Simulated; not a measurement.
# Dy4B8C7, a composed functional: a self-consistent calculation at fixed positions

Program: an electronic-structure code (development build), plane waves with its own PAW datasets. The cell is a crystal's, with a point defect. It was generated, and needn't be a real material.

## Input

Lengths are in Å, energies in eV and positions fractional. Keys for the starting density, mixing and convergence are left out.

```yaml
crystal:
  lattice:
    - [5.582038, 0.080619, -0.104082]
    - [0.011334, 5.405716, 3.583309]
    - [-0.149905, -5.432756, 3.623928]
  atoms:
    - { symbol: Dy, position: [0.018924, 0.981052, 0.992089] }
    - { symbol: Dy, position: [0.993349, 0.503716, 0.494354] }
    - { symbol: Dy, position: [0.51127, 0.759711, 0.243638] }
    - { symbol: Dy, position: [0.511149, 0.263637, 0.751916] }
    - { symbol: B, position: [0.380886, 0.178607, 0.316974] }
    - { symbol: B, position: [0.369235, 0.662597, 0.804677] }
    - { symbol: B, position: [0.104709, 0.435356, 0.086262] }
    - { symbol: B, position: [0.129138, 0.925989, 0.587024] }
    - { symbol: B, position: [0.63013, 0.338029, 0.204611] }
    - { symbol: B, position: [0.628432, 0.817818, 0.680884] }
    - { symbol: B, position: [0.846319, 0.078988, 0.438026] }
    - { symbol: B, position: [0.872675, 0.547981, 0.924574] }
    - { symbol: C, position: [0.157461, 0.089174, 0.434205] }
    - { symbol: C, position: [0.169742, 0.583285, 0.927557] }
    - { symbol: C, position: [0.358802, 0.338303, 0.171984] }
    - { symbol: C, position: [0.307884, 0.83561, 0.677679] }
    - { symbol: C, position: [0.851481, 0.429046, 0.093581] }
    - { symbol: C, position: [0.639397, 0.172501, 0.306289] }
    - { symbol: C, position: [0.685815, 0.660115, 0.827696] }
kpoints:
  mp_grid: { grid: [3, 3, 3], shift: [0.5, 0.0, 0.5] }
magnetization:
  spin_polarized: false
scf:
  occupations: { method: cold, width: 0.058 }
  lower_state_search: "off"
hamiltonian:
  pseudopotentials: { kind: paw }
  xc: { exchange: { slater: 0.69, b88: 0.31 }, correlation: lda }
basis:
  ecutwfc: 420
```

## Result

- Free energy: -44903.0259 eV per cell, -2363.3172 eV per atom (its zero depends on the PAW datasets)
- Energy extrapolated to zero smearing: -44903.0230 eV per cell
- Valence electrons: 132
- k-points at the start of the run: 14
- Spin: not polarised

Electrons near each atom are the smooth valence density's integral over a sphere (radii in Å: Dy 1.40, B 1.15, C 1.06). The spheres may overlap, only waves up to 11 Å⁻¹ are summed, and the values aren't ionic charges.

| Atom | Electrons |
|---|---|
| Dy 1 | 18.00 |
| Dy 2 | 18.03 |
| Dy 3 | 17.99 |
| Dy 4 | 18.00 |
| B 5 | 3.73 |
| B 6 | 3.38 |
| B 7 | 3.71 |
| B 8 | 3.46 |
| B 9 | 3.91 |
| B 10 | 2.84 |
| B 11 | 2.91 |
| B 12 | 3.75 |
| C 13 | 3.89 |
| C 14 | 4.08 |
| C 15 | 4.14 |
| C 16 | 4.25 |
| C 17 | 4.37 |
| C 18 | 4.43 |
| C 19 | 4.11 |

Long-wave Fourier components of the smooth valence density, as its integral over the cell times exp(-iG·r), in electrons:

| h k l | d, Å | Re | Im |
|---|---|---|---|
| 0 0 1 | 6.017 | 3.70 | -1.58 |
| 0 1 0 | 5.980 | -4.83 | 0.46 |
| 1 0 0 | 5.577 | -1.51 | -1.54 |
| 0 1 -1 | 5.417 | 2.37 | 5.20 |
| 1 0 -1 | 4.191 | -1.37 | -0.98 |
| 1 -1 0 | 4.110 | -3.33 | -7.86 |
| 1 1 0 | 4.048 | 0.34 | -2.56 |
| 1 0 1 | 3.997 | 2.90 | 0.97 |
| 1 1 -1 | 3.944 | 44.5 | -3.88 |
| 1 -1 1 | 3.831 | 48.5 | 0.15 |
| 0 1 1 | 3.602 | 23.6 | 2.04 |
| 0 1 -2 | 3.237 | -0.78 | 0.02 |
| 0 2 -1 | 3.220 | 0.61 | 5.61 |
| 1 -1 -1 | 3.079 | -0.19 | -1.82 |

This state isn't known to be the ground state.
